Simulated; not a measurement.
# K2OsBr6, r2SCAN: a self-consistent calculation at fixed positions

Program: an electronic-structure code (development build), plane waves with its own PAW datasets. The cell is strained, with displaced atoms. It was generated, and needn't be a real material.

## Input

Lengths are in Å, energies in eV and positions fractional. Keys for the starting density, mixing and convergence are left out.

```yaml
crystal:
  lattice:
    - [0.040055, 5.118823, 5.203105]
    - [5.286742, -0.004928, 5.248089]
    - [5.265362, 5.142426, 0.016452]
  atoms:
    - { symbol: K, position: [0.24914, 0.241913, 0.258722] }
    - { symbol: K, position: [0.731571, 0.754175, 0.776694] }
    - { symbol: Os, position: [0.008626, 0.986584, 0.001276] }
    - { symbol: Br, position: [0.76468, 0.216837, 0.264342] }
    - { symbol: Br, position: [0.240607, 0.775523, 0.23117] }
    - { symbol: Br, position: [0.234034, 0.759396, 0.778297] }
    - { symbol: Br, position: [0.749285, 0.243848, 0.767741] }
    - { symbol: Br, position: [0.23983, 0.250551, 0.776246] }
    - { symbol: Br, position: [0.760232, 0.744174, 0.258747] }
kpoints:
  mp_grid: { grid: [3, 3, 3], shift: [0.0, 0.5, 0.5] }
magnetization:
  spin_polarized: false
scf:
  occupations: { method: fermi_dirac }
  lower_state_search: "off"
hamiltonian:
  pseudopotentials: { kind: paw }
  xc: r2scan
basis:
  ecutwfc: 500
```

## Result

- Free energy: -31248.6273 eV per cell, -3472.0697 eV per atom (its zero depends on the PAW datasets)
- Energy extrapolated to zero smearing: -31248.4814 eV per cell
- Valence electrons: 76
- k-points at the start of the run: 14
- Spin: not polarised

Electrons near each atom are the smooth valence density's integral over a sphere (radii in Å: K 1.40, Os 1.40, Br 1.40). The spheres may overlap, only waves up to 11 Å⁻¹ are summed, and the values aren't ionic charges.

| Atom | Electrons |
|---|---|
| K 1 | 7.78 |
| K 2 | 7.78 |
| Os 3 | 14.74 |
| Br 4 | 6.10 |
| Br 5 | 6.19 |
| Br 6 | 6.19 |
| Br 7 | 6.10 |
| Br 8 | 6.08 |
| Br 9 | 6.09 |

Long-wave Fourier components of the smooth valence density, as the integral over the cell of the density times exp(-iG·r), in electrons:

| h k l | d, Å | Re | Im |
|---|---|---|---|
| 0 1 0 | 6.033 | 16.5 | 1.09 |
| 1 1 1 | 6.025 | 14.3 | 0.21 |
| 0 0 1 | 6.001 | 16.8 | -0.37 |
| 1 0 0 | 5.965 | 14.8 | -0.68 |
| 0 1 1 | 5.256 | 9.57 | 1.42 |
| 1 1 0 | 5.217 | 9.25 | -0.28 |
| 1 0 1 | 5.133 | 9.20 | -2.94 |
| 1 2 1 | 3.724 | 14.6 | 0.65 |
| 1 0 -1 | 3.681 | 14.4 | -0.21 |
| 1 1 2 | 3.679 | 14.4 | -1.49 |
| 0 1 -1 | 3.669 | 14.4 | 3.52 |
| 1 -1 0 | 3.666 | 14.6 | -1.23 |
| 2 1 1 | 3.649 | 14.5 | 0.21 |
| 1 2 2 | 3.172 | 9.11 | 1.01 |

This state isn't known to be the ground state.
